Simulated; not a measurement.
# Cl2Sr3N5Cr2, a composed functional: a self-consistent calculation at fixed positions

Program: an electronic-structure code (development build), plane waves with its own PAW datasets. The cell is a known structure type with other elements put in, at an estimated volume. It was generated, and needn't be a real material.

## Input

Lengths are in Å, energies in eV and positions fractional. Keys for the starting density, mixing and convergence are left out.

```yaml
crystal:
  lattice:
    - [0.0, 3.96975305, 0.0]
    - [3.96975305, 0.0, 0.0]
    - [1.98487602, 1.98487602, -12.18036473]
  atoms:
    - { symbol: Cl, position: [0.29297, 0.29297, 0.41406] }
    - { symbol: Cl, position: [0.70703, 0.70703, 0.58594] }
    - { symbol: Sr, position: [0.15625, 0.15625, 0.6875] }
    - { symbol: Sr, position: [0.84375, 0.84375, 0.3125] }
    - { symbol: Sr, position: [0.0, 0.0, 0.0] }
    - { symbol: "N", position: [0.5, 0.5, 0.0] }
    - { symbol: "N", position: [0.08984, 0.58984, 0.82032] }
    - { symbol: "N", position: [0.58984, 0.08984, 0.82032] }
    - { symbol: "N", position: [0.91016, 0.41016, 0.17968] }
    - { symbol: "N", position: [0.41016, 0.91016, 0.17968] }
    - { symbol: Cr, position: [0.41992, 0.41992, 0.16016] }
    - { symbol: Cr, position: [0.58008, 0.58008, 0.83984] }
kpoints:
  mp_grid: { grid: [5, 5, 2], shift: [0.5, 0.5, 0.5] }
magnetization:
  spin_polarized: false
scf:
  occupations: { method: fermi_dirac, width: 0.0951 }
  lower_state_search: "off"
hamiltonian:
  pseudopotentials: { kind: paw }
  xc: { exchange: { slater: 0.39, rpbe: 0.61 }, correlation: pbesol }
basis:
  ecutwfc: 420
```

## Result

- Free energy: -21242.3281 eV per cell, -1770.1940 eV per atom (its zero depends on the PAW datasets)
- Energy extrapolated to zero smearing: -21242.2582 eV per cell
- Valence electrons: 97
- k-points at the start of the run: 15
- Spin: not polarised

Electrons near each atom are the smooth valence density's integral over a sphere (radii in Å: Cl 1.28, Sr 1.40, N 1.02, Cr 1.40). The spheres may overlap, only waves up to 11 Å⁻¹ are summed, and the values aren't ionic charges.

| Atom | Electrons |
|---|---|
| Cl 1 | 6.22 |
| Cl 2 | 6.22 |
| Sr 3 | 8.14 |
| Sr 4 | 8.14 |
| Sr 5 | 8.04 |
| N 6 | 4.71 |
| N 7 | 4.71 |
| N 8 | 4.71 |
| N 9 | 4.71 |
| N 10 | 4.71 |
| Cr 11 | 14.05 |
| Cr 12 | 14.05 |

Long-wave Fourier components of the smooth valence density, as its integral over the cell times exp(-iG·r), in electrons:

| h k l | d, Å | Re | Im |
|---|---|---|---|
| 0 0 1 | 12.180 | 18.5 | 0.00 |
| 0 0 2 | 6.090 | -15.4 | 0.00 |
| 0 0 3 | 4.060 | -15.3 | 0.00 |
| 0 1 0 | 3.918 | -12.5 | 0.00 |
| 0 1 1 | 3.918 | -12.5 | 0.00 |
| 1 0 0 | 3.918 | -12.5 | 0.00 |
| 1 0 1 | 3.918 | -12.5 | 0.00 |
| 0 1 2 | 3.566 | -4.23 | 0.00 |
| 0 1 -1 | 3.566 | -4.23 | 0.00 |
| 1 0 2 | 3.566 | -4.23 | 0.00 |
| 1 0 -1 | 3.566 | -4.23 | 0.00 |
| 0 1 3 | 3.078 | 11.2 | 0.00 |
| 0 1 -2 | 3.078 | 11.2 | 0.00 |
| 1 0 3 | 3.078 | 11.2 | 0.00 |

This state isn't known to be the ground state.
